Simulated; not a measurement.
# Dy4In2Ge4, r2SCAN +U: a self-consistent calculation at fixed positions

Program: an electronic-structure code (development build), plane waves with its own PAW datasets. The cell is strained, with displaced atoms. It was generated, and needn't be a real material.

## Input

Lengths are in Å, energies in eV and positions fractional. Keys for the starting density, mixing and convergence are left out.

```yaml
crystal:
  lattice:
    - [7.074015, -0.024756, -0.137371]
    - [-0.024756, 7.401601, 0.067934]
    - [-0.078502, 0.038822, 3.989234]
  atoms:
    - { symbol: Dy, position: [0.149719, 0.690286, 0.505133], spin: 5.0 }
    - { symbol: Dy, position: [0.289438, 0.209125, 0.417587], spin: 5.0 }
    - { symbol: Dy, position: [0.834011, 0.29877, 0.428525], spin: 5.0 }
    - { symbol: Dy, position: [0.667964, 0.795253, 0.469443], spin: 5.0 }
    - { symbol: In, position: [0.994851, 0.949553, 0.977924] }
    - { symbol: In, position: [0.527451, 0.493877, 0.960475] }
    - { symbol: Ge, position: [0.364219, 0.857896, 0.97208] }
    - { symbol: Ge, position: [0.119737, 0.416467, 0.980281] }
    - { symbol: Ge, position: [0.597922, 0.088469, 0.02503] }
    - { symbol: Ge, position: [0.887645, 0.623528, 0.053903] }
kpoints:
  mp_grid: { grid: [3, 3, 5], shift: [0.5, 0.5, 0.0] }
magnetization:
  spin_polarized: true
scf:
  occupations: { method: fermi_dirac }
hamiltonian:
  pseudopotentials: { kind: paw }
  xc: r2scan
  hubbard:
    projectors: atomic
    sites: [{ species: Dy, l: f, u: 4.38, j: 0.87 }]
basis:
  ecutwfc: 500
```

## Result

- Free energy: -70913.6009 eV per cell, -7091.3601 eV per atom (its zero depends on the PAW datasets)
- Energy extrapolated to zero smearing: -70913.5221 eV per cell
- Valence electrons: 162
- k-points at the start of the run: 23
- Spin: collinear
- Total spin moment of the cell: about 18.6 μB

Electrons near each atom are the smooth valence density's integral over a sphere (radii in Å: Dy 1.40, In 1.40, Ge 1.40). The spheres may overlap, only waves up to 11 Å⁻¹ are summed, and the values aren't ionic charges. The spin moments are the program's own, from other spheres that don't overlap.

| Atom | Electrons | Spin moment, μB |
|---|---|---|
| Dy 1 | 18.02 | 5.01 |
| Dy 2 | 18.03 | 4.23 |
| Dy 3 | 18.02 | 4.20 |
| Dy 4 | 17.89 | 5.01 |
| In 5 | 11.70 | -0.01 |
| In 6 | 11.55 | -0.01 |
| Ge 7 | 13.29 | -0.02 |
| Ge 8 | 13.45 | -0.02 |
| Ge 9 | 13.18 | -0.02 |
| Ge 10 | 13.57 | -0.02 |

Long-wave Fourier components of the smooth valence density, as its integral over the cell times exp(-iG·r), in electrons:

| h k l | d, Å | Re | Im |
|---|---|---|---|
| 0 1 0 | 7.401 | -4.35 | 8.44 |
| 1 0 0 | 7.070 | 6.82 | -1.19 |
| 1 -1 0 | 5.128 | -14.7 | -1.06 |
| 1 1 0 | 5.096 | -18.9 | 2.78 |
| 0 0 1 | 3.986 | 5.69 | -15.0 |
| 0 2 0 | 3.700 | -22.8 | 4.60 |
| 0 1 1 | 3.537 | -9.06 | 3.82 |
| 2 0 0 | 3.535 | -9.50 | -8.28 |
| 1 0 -1 | 3.532 | -11.0 | 1.69 |
| 0 1 -1 | 3.482 | 10.9 | 5.13 |
| 1 0 1 | 3.416 | 1.71 | -2.84 |
| 1 -2 0 | 3.287 | -1.50 | 1.96 |
| 1 2 0 | 3.270 | -3.95 | 3.03 |
| 1 -1 -1 | 3.212 | 0.74 | -6.11 |

A later search on this cell and these settings reached a state 3.4 meV per atom lower, so the state above isn't the ground state. An open f shell has many self-consistent states, and a run often ends in a higher one.
